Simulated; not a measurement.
# La4Sn2Se10, r2SCAN: a self-consistent calculation at fixed positions

Program: an electronic-structure code (development build), plane waves with its own PAW datasets. The cell is a known structure type with other elements put in, then strained and with its atoms displaced. It was generated, and needn't be a real material.

## Input

Lengths are in Å, energies in eV and positions fractional. Keys for the starting density, mixing and convergence are left out.

```yaml
crystal:
  lattice:
    - [8.322755, -0.023244, 0.105115]
    - [-0.033336, 11.763372, -0.044776]
    - [0.053048, -0.015756, 4.158928]
  atoms:
    - { symbol: La, position: [0.4344, 0.168334, 0.50752] }
    - { symbol: La, position: [0.565401, 0.830103, 0.500544] }
    - { symbol: La, position: [0.931373, 0.328599, 0.495462] }
    - { symbol: La, position: [0.063008, 0.669733, 0.496064] }
    - { symbol: Sn, position: [0.002559, 0.005041, 0.988796] }
    - { symbol: Sn, position: [0.498147, 0.500363, 0.005572] }
    - { symbol: Se, position: [0.811199, 0.074933, 0.510662] }
    - { symbol: Se, position: [0.188656, 0.925265, 0.499065] }
    - { symbol: Se, position: [0.312603, 0.423679, 0.515967] }
    - { symbol: Se, position: [0.68743, 0.572616, 0.490128] }
    - { symbol: Se, position: [0.148506, 0.196572, 0.010806] }
    - { symbol: Se, position: [0.855569, 0.800449, 0.999282] }
    - { symbol: Se, position: [0.653153, 0.296636, 0.003715] }
    - { symbol: Se, position: [0.347013, 0.703366, 0.994958] }
    - { symbol: Se, position: [0.497719, 0.99512, 0.98565] }
    - { symbol: Se, position: [5.0e-05, 0.499056, 0.01069] }
kpoints:
  mp_grid: { grid: [2, 2, 4], shift: [0.0, 0.5, 0.5] }
magnetization:
  spin_polarized: false
scf:
  occupations: { method: fermi_dirac, width: 0.0682 }
  lower_state_search: "off"
hamiltonian:
  pseudopotentials: { kind: paw }
  xc: r2scan
basis:
  ecutwfc: 500
```

## Result

- Free energy: -91943.1610 eV per cell, -5746.4476 eV per atom (its zero depends on the PAW datasets)
- Energy extrapolated to zero smearing: -91943.1554 eV per cell
- Valence electrons: 232
- k-points at the start of the run: 8
- Spin: not polarised

Electrons near each atom are the smooth valence density's integral over a sphere (radii in Å: La 1.40, Sn 1.40, Se 1.40). The spheres may overlap, only waves up to 11 Å⁻¹ are summed, and the values aren't ionic charges.

| Atom | Electrons |
|---|---|
| La 1 | 8.13 |
| La 2 | 8.15 |
| La 3 | 8.14 |
| La 4 | 8.15 |
| Sn 5 | 12.17 |
| Sn 6 | 12.11 |
| Se 7 | 15.07 |
| Se 8 | 15.06 |
| Se 9 | 15.06 |
| Se 10 | 15.06 |
| Se 11 | 15.19 |
| Se 12 | 15.14 |
| Se 13 | 15.14 |
| Se 14 | 15.14 |
| Se 15 | 15.23 |
| Se 16 | 15.22 |

Long-wave Fourier components of the smooth valence density, as its integral over the cell times exp(-iG·r), in electrons:

| h k l | d, Å | Re | Im |
|---|---|---|---|
| 0 1 0 | 11.763 | 1.11 | -0.24 |
| 1 0 0 | 8.321 | 0.77 | -0.49 |
| 1 -1 0 | 6.811 | 9.03 | -0.35 |
| 1 1 0 | 6.776 | 11.2 | -1.30 |
| 0 2 0 | 5.881 | 22.3 | 0.06 |
| 1 -2 0 | 4.815 | -6.14 | 1.25 |
| 1 2 0 | 4.790 | 5.22 | -1.98 |
| 2 0 0 | 4.160 | 10.1 | 0.75 |
| 0 0 1 | 4.158 | 21.8 | 1.21 |
| 0 1 -1 | 3.929 | 0.63 | -2.92 |
| 2 -1 0 | 3.929 | 15.3 | -1.43 |
| 0 3 0 | 3.921 | -1.78 | -0.66 |
| 2 1 0 | 3.916 | -15.0 | 0.78 |
| 0 1 1 | 3.911 | 0.60 | 3.67 |

This state isn't known to be the ground state.
